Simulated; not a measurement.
# Eu2As2Mn2F2, PBE: a self-consistent calculation at fixed positions

Program: an electronic-structure code (development build), plane waves with its own PAW datasets. The cell is strained, with displaced atoms. It was generated, and needn't be a real material.

## Input

Lengths are in Å, energies in eV and positions fractional. Keys for the starting density, mixing and convergence are left out.

```yaml
crystal:
  lattice:
    - [4.222626, 0.052776, 0.045543]
    - [0.052776, 4.165965, 0.045771]
    - [0.100357, 0.100859, 9.027119]
  atoms:
    - { symbol: Eu, position: [0.503982, 0.986713, 0.353434] }
    - { symbol: Eu, position: [0.944461, 0.423273, 0.656769] }
    - { symbol: As, position: [0.991313, 0.396127, 0.175574] }
    - { symbol: As, position: [0.403466, 0.011352, 0.800383] }
    - { symbol: Mn, position: [0.016005, 0.909264, 0.024501] }
    - { symbol: Mn, position: [0.597163, 0.582771, 0.98094] }
    - { symbol: F, position: [0.536846, 0.47764, 0.534668] }
    - { symbol: F, position: [0.991546, 0.003093, 0.502222] }
kpoints:
  mp_grid: { grid: [4, 4, 2], shift: [0.5, 0.5, 0.5] }
magnetization:
  spin_polarized: false
scf:
  occupations: { method: fermi_dirac }
  lower_state_search: "off"
hamiltonian:
  pseudopotentials: { kind: paw }
  xc: pbe
basis:
  ecutwfc: 420
```

## Result

- Free energy: -36651.4673 eV per cell, -4581.4334 eV per atom (its zero depends on the PAW datasets)
- Energy extrapolated to zero smearing: -36650.5352 eV per cell
- Valence electrons: 108
- k-points at the start of the run: 16
- Spin: not polarised

Electrons near each atom are the smooth valence density's integral over a sphere (radii in Å: Eu 1.40, As 1.40, Mn 1.40, F 0.96). The spheres may overlap, only waves up to 11 Å⁻¹ are summed, and the values aren't ionic charges.

| Atom | Electrons |
|---|---|
| Eu 1 | 14.67 |
| Eu 2 | 14.87 |
| As 3 | 14.13 |
| As 4 | 14.05 |
| Mn 5 | 14.42 |
| Mn 6 | 14.31 |
| F 7 | 6.75 |
| F 8 | 6.73 |

Long-wave Fourier components of the smooth valence density, as its integral over the cell times exp(-iG·r), in electrons:

| h k l | d, Å | Re | Im |
|---|---|---|---|
| 0 0 1 | 9.024 | 7.74 | 2.52 |
| 0 0 2 | 4.512 | 10.3 | -5.79 |
| 1 0 0 | 4.221 | 3.75 | 5.88 |
| 0 1 0 | 4.164 | 3.57 | -1.11 |
| 1 0 1 | 3.855 | 7.44 | -5.44 |
| 0 1 1 | 3.813 | -2.17 | 9.58 |
| 1 0 -1 | 3.792 | 2.44 | 4.97 |
| 0 1 -1 | 3.750 | -2.57 | 14.5 |
| 1 0 2 | 3.116 | 7.58 | -25.1 |
| 0 1 2 | 3.094 | -11.9 | 43.2 |
| 1 0 -2 | 3.050 | -3.48 | 43.3 |
| 0 1 -2 | 3.027 | 6.85 | -11.5 |
| 0 0 3 | 3.008 | 9.56 | -3.39 |
| 1 1 0 | 3.002 | -7.99 | -24.5 |

This state isn't known to be the ground state.
